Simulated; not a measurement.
# CsTeAg5S2PtMn3Cl, PBE: a self-consistent calculation at fixed positions

Program: an electronic-structure code (development build), plane waves with its own PAW datasets. The cell is a stack of two films. It was generated, and needn't be a real material.

## Input

Lengths are in Å, energies in eV and positions fractional. Keys for the starting density, mixing and convergence are left out.

```yaml
crystal:
  lattice:
    - [4.321794, 0.000416, -0.025099]
    - [-0.000416, -4.320248, -0.0036]
    - [-0.096282, 0.013808, 16.540245]
  atoms:
    - { symbol: Cs, position: [0.419703, 0.685704, 0.170276] }
    - { symbol: Te, position: [0.407222, 0.644857, 0.507799] }
    - { symbol: Ag, position: [0.919092, 0.139672, 0.51204] }
    - { symbol: Ag, position: [0.424595, 0.177067, 0.64728] }
    - { symbol: Ag, position: [0.901359, 0.668156, 0.631449] }
    - { symbol: Ag, position: [0.39502, 0.133822, 0.367555] }
    - { symbol: Ag, position: [0.955392, 0.638493, 0.376389] }
    - { symbol: S, position: [0.90213, 0.19578, 0.040547] }
    - { symbol: S, position: [0.928101, 0.204051, 0.30093] }
    - { symbol: Pt, position: [0.14237, 0.158764, 0.897049] }
    - { symbol: Mn, position: [0.715299, 0.156098, 0.769768] }
    - { symbol: Mn, position: [0.122192, 0.543631, 0.771514] }
    - { symbol: Mn, position: [0.689548, 0.622983, 0.90211] }
    - { symbol: Cl, position: [0.652165, 0.607824, 0.760491] }
kpoints:
  mp_grid: { grid: [4, 4, 1], shift: [0.5, 0.0, 0.5] }
magnetization:
  spin_polarized: false
scf:
  occupations: { method: fermi_dirac }
  lower_state_search: "off"
hamiltonian:
  pseudopotentials: { kind: paw }
  xc: pbe
basis:
  ecutwfc: 420
```

## Result

- Free energy: -77699.9242 eV per cell, -5549.9946 eV per atom (its zero depends on the PAW datasets)
- Energy extrapolated to zero smearing: -77699.6584 eV per cell
- Valence electrons: 202
- k-points at the start of the run: 8
- Spin: not polarised

Electrons near each atom are the smooth valence density's integral over a sphere (radii in Å: Cs 1.40, Te 1.40, Ag 1.40, S 1.32, Pt 1.40, Mn 1.40, Cl 1.28). The spheres may overlap, only waves up to 11 Å⁻¹ are summed, and the values aren't ionic charges.

| Atom | Electrons |
|---|---|
| Cs 1 | 6.69 |
| Te 2 | 14.09 |
| Ag 3 | 17.98 |
| Ag 4 | 18.10 |
| Ag 5 | 18.16 |
| Ag 6 | 18.15 |
| Ag 7 | 18.19 |
| S 8 | 5.05 |
| S 9 | 5.50 |
| Pt 10 | 16.68 |
| Mn 11 | 14.99 |
| Mn 12 | 14.84 |
| Mn 13 | 13.95 |
| Cl 14 | 6.95 |

Long-wave Fourier components of the smooth valence density, as its integral over the cell times exp(-iG·r), in electrons:

| h k l | d, Å | Re | Im |
|---|---|---|---|
| 0 0 1 | 16.539 | -45.7 | 44.7 |
| 0 0 2 | 8.270 | -3.42 | 28.3 |
| 0 0 3 | 5.513 | 4.86 | -3.35 |
| 1 0 0 | 4.322 | 15.1 | 7.24 |
| 0 1 0 | 4.320 | -7.48 | -12.8 |
| 1 0 -1 | 4.193 | 10.2 | -0.62 |
| 0 1 -1 | 4.182 | -10.1 | 6.95 |
| 0 1 1 | 4.178 | 3.33 | -11.5 |
| 1 0 1 | 4.169 | -14.4 | 5.36 |
| 0 0 4 | 4.135 | -25.9 | -0.05 |
| 1 0 -2 | 3.849 | 2.74 | -12.5 |
| 0 1 -2 | 3.832 | 1.63 | 3.70 |
| 0 1 2 | 3.827 | 15.2 | 1.61 |
| 1 0 2 | 3.812 | 10.9 | 9.57 |

This state isn't known to be the ground state.
